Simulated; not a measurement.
# Sb2AuSe2, PBE: a self-consistent calculation at fixed positions

Program: an electronic-structure code (development build), plane waves with its own PAW datasets. The cell is a known structure type with other elements put in, at an estimated volume. It was generated, and needn't be a real material.

## Input

Lengths are in Å, energies in eV and positions fractional. Keys for the starting density, mixing and convergence are left out.

```yaml
crystal:
  lattice:
    - [2.007916, 3.477807, 0.0]
    - [-2.007916, 3.477807, 0.0]
    - [0.0, -2.318538, 9.601737]
  atoms:
    - { symbol: Sb, position: [0.39, 0.39, 0.17] }
    - { symbol: Sb, position: [0.5988, 0.5988, 0.7964] }
    - { symbol: Au, position: [0.208, 0.208, 0.624] }
    - { symbol: Se, position: [0.779, 0.779, 0.337] }
    - { symbol: Se, position: [0.9951, 0.9951, 0.9853] }
kpoints:
  mp_grid: { grid: [5, 5, 2], shift: [0.0, 0.0, 0.0] }
magnetization:
  spin_polarized: false
scf:
  occupations: { method: fermi_dirac, width: 0.0391 }
  lower_state_search: "off"
hamiltonian:
  pseudopotentials: { kind: paw }
  xc: pbe
basis:
  ecutwfc: 420
```

## Result

- Free energy: -37056.4492 eV per cell, -7411.2898 eV per atom (its zero depends on the PAW datasets)
- Energy extrapolated to zero smearing: -37056.4419 eV per cell
- Valence electrons: 81
- k-points at the start of the run: 18
- Spin: not polarised

Electrons near each atom are the smooth valence density's integral over a sphere (radii in Å: Sb 1.40, Au 1.40, Se 1.40). The spheres may overlap, only waves up to 11 Å⁻¹ are summed, and the values aren't ionic charges.

| Atom | Electrons |
|---|---|
| Sb 1 | 12.91 |
| Sb 2 | 12.92 |
| Au 3 | 17.70 |
| Se 4 | 14.84 |
| Se 5 | 14.96 |

Long-wave Fourier components of the smooth valence density, as its integral over the cell times exp(-iG·r), in electrons:

| h k l | d, Å | Re | Im |
|---|---|---|---|
| 0 0 1 | 9.602 | 5.20 | 2.18 |
| 0 0 2 | 4.801 | -8.83 | -4.51 |
| 1 1 -1 | 3.453 | 1.83 | 1.17 |
| 0 1 0 | 3.453 | 1.83 | -1.17 |
| 1 0 0 | 3.453 | 1.83 | -1.17 |
| 1 1 0 | 3.381 | -5.46 | -1.23 |
| 0 1 -1 | 3.381 | -5.47 | 1.23 |
| 1 0 -1 | 3.381 | -5.47 | 1.23 |
| 0 0 3 | 3.201 | 14.5 | 5.84 |
| 1 1 -2 | 3.132 | 9.76 | -2.26 |
| 0 1 1 | 3.132 | 9.76 | 2.26 |
| 1 0 1 | 3.132 | 9.76 | 2.26 |
| 1 1 1 | 2.977 | 47.5 | 8.37 |
| 0 1 -2 | 2.977 | 47.5 | -8.37 |

This state isn't known to be the ground state.
